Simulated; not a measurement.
# Yb2Ir4, r2SCAN +U: a self-consistent calculation at fixed positions

Program: an electronic-structure code (development build), plane waves with its own PAW datasets. The cell is strained, with displaced atoms. It was generated, and needn't be a real material.

## Input

Lengths are in Å, energies in eV and positions fractional. Keys for the starting density, mixing and convergence are left out.

```yaml
crystal:
  lattice:
    - [-0.013481, 3.772052, 3.769255]
    - [3.740259, -0.001117, 3.756891]
    - [3.764154, 3.783582, -0.025012]
  atoms:
    - { symbol: Yb, position: [0.966648, 0.003333, 0.020026], spin: 1.0 }
    - { symbol: Yb, position: [0.257987, 0.246802, 0.230282], spin: 1.0 }
    - { symbol: Ir, position: [0.635374, 0.63437, 0.606161], spin: 1.0 }
    - { symbol: Ir, position: [0.144675, 0.638361, 0.612606], spin: 1.0 }
    - { symbol: Ir, position: [0.661692, 0.598896, 0.11245], spin: 1.0 }
    - { symbol: Ir, position: [0.653875, 0.079177, 0.615301], spin: 1.0 }
kpoints:
  mp_grid: { grid: [4, 4, 4], shift: [0.5, 0.0, 0.5] }
magnetization:
  spin_polarized: true
scf:
  occupations: { method: fermi_dirac }
hamiltonian:
  pseudopotentials: { kind: paw }
  xc: r2scan
  hubbard:
    projectors: all-electron-ortho-atomic
    sites: [{ species: Yb, l: f, u_eff: 3.62 }]
basis:
  ecutwfc: 500
```

## Result

- Free energy: -75409.4792 eV per cell, -12568.2465 eV per atom (its zero depends on the PAW datasets)
- Energy extrapolated to zero smearing: -75409.3650 eV per cell
- Valence electrons: 116
- k-points at the start of the run: 32
- Spin: collinear
- Total spin moment of the cell: about 0.6 μB

Electrons near each atom are the smooth valence density's integral over a sphere (radii in Å: Yb 1.40, Ir 1.40). The spheres may overlap, only waves up to 11 Å⁻¹ are summed, and the values aren't ionic charges. The spin moments are the program's own, from other spheres that don't overlap.

| Atom | Electrons | Spin moment, μB |
|---|---|---|
| Yb 1 | 22.11 | 0.53 |
| Yb 2 | 22.20 | 0.01 |
| Ir 3 | 16.23 | 0.01 |
| Ir 4 | 16.18 | 0.01 |
| Ir 5 | 16.17 | 0.01 |
| Ir 6 | 16.26 | 0.01 |

Long-wave Fourier components of the smooth valence density, as its integral over the cell times exp(-iG·r), in electrons:

| h k l | d, Å | Re | Im |
|---|---|---|---|
| 0 0 1 | 4.378 | 1.77 | -5.21 |
| 1 0 0 | 4.360 | 3.27 | 5.85 |
| 0 1 0 | 4.341 | 3.66 | 1.05 |
| 1 1 1 | 4.339 | -0.09 | 2.01 |
| 1 0 1 | 3.778 | 1.45 | 0.15 |
| 1 1 0 | 3.775 | -1.52 | 3.81 |
| 0 1 1 | 3.759 | -6.48 | -6.42 |
| 1 0 -1 | 2.677 | 29.5 | 3.14 |
| 0 1 -1 | 2.675 | 30.2 | -5.74 |
| 1 1 2 | 2.668 | 29.8 | 2.08 |
| 2 1 1 | 2.666 | 29.8 | 5.59 |
| 1 -1 0 | 2.661 | 30.1 | 3.35 |
| 1 2 1 | 2.651 | 30.7 | -1.27 |
| 1 1 -1 | 2.285 | 20.0 | -20.0 |

This state isn't known to be the ground state.
